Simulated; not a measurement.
# LiHC3O3, r2SCAN: a self-consistent calculation at fixed positions

Program: an electronic-structure code (development build), plane waves with its own PAW datasets. The system is an isolated atom, molecule or cluster in a periodic box.

## Input

Lengths are in Å, energies in eV and positions fractional. Keys for the starting density, mixing and convergence are left out.

```yaml
crystal:
  lattice:
    - [14.373499, 0.0, 0.0]
    - [0.0, 15.378923, 0.0]
    - [0.0, 0.0, 15.136468]
  atoms:
    - { symbol: Li, position: [0.474725196, 0.532898119, 0.55612682] }
    - { symbol: H, position: [0.375004336, 0.57281278, 0.567967144] }
    - { symbol: C, position: [0.498483764, 0.519705227, 0.429398066] }
    - { symbol: O, position: [0.509273419, 0.508807137, 0.356101876] }
    - { symbol: C, position: [0.477522525, 0.419872386, 0.610049699] }
    - { symbol: O, position: [0.482941995, 0.350487778, 0.643898124] }
    - { symbol: C, position: [0.568863515, 0.605342172, 0.604872091] }
    - { symbol: O, position: [0.624995664, 0.649512222, 0.634725957] }
kpoints:
  mp_grid: { grid: [1, 1, 1], shift: [0.0, 0.0, 0.0] }
magnetization:
  spin_polarized: false
scf:
  occupations: { method: gaussian, width: 0.0524 }
  lower_state_search: "off"
hamiltonian:
  pseudopotentials: { kind: paw }
  xc: r2scan
basis:
  ecutwfc: 500
```

## Result

- Free energy: -2675.2326 eV per cell, -334.4041 eV per atom (its zero depends on the PAW datasets)
- Energy extrapolated to zero smearing: -2675.2326 eV per cell
- Valence electrons: 34
- k-points at the start of the run: 1
- Spin: not polarised

Electrons near each atom are the smooth valence density's integral over a sphere (radii in Å: Li 1.40, H 0.66, C 1.06, O 0.95). The spheres may overlap, only waves up to 11 Å⁻¹ are summed, and the values aren't ionic charges.

| Atom | Electrons |
|---|---|
| Li 1 | 3.92 |
| H 2 | 0.58 |
| C 3 | 4.77 |
| O 4 | 6.00 |
| C 5 | 4.48 |
| O 6 | 5.90 |
| C 7 | 4.70 |
| O 8 | 5.97 |

Long-wave Fourier components of the smooth valence density, as its integral over the cell times exp(-iG·r), in electrons:

| h k l | d, Å | Re | Im |
|---|---|---|---|
| 0 1 0 | 15.379 | -27.0 | 2.45 |
| 0 0 1 | 15.136 | -24.5 | 9.12 |
| 1 0 0 | 14.373 | -30.7 | 3.54 |
| 0 1 1 | 10.788 | 19.7 | -6.69 |
| 0 1 -1 | 10.788 | 19.8 | 2.10 |
| 1 1 0 | 10.501 | 20.1 | -2.55 |
| 1 -1 0 | 10.501 | 29.2 | -1.24 |
| 1 0 1 | 10.423 | 19.7 | -9.31 |
| 1 0 -1 | 10.423 | 24.6 | 5.09 |
| 1 1 1 | 8.628 | -15.0 | 1.88 |
| 1 1 -1 | 8.628 | -15.2 | 2.25 |
| 1 -1 1 | 8.628 | -18.7 | 6.57 |
| 1 -1 -1 | 8.628 | -23.4 | -6.60 |
| 0 2 0 | 7.689 | 11.6 | -3.99 |

This state isn't known to be the ground state.
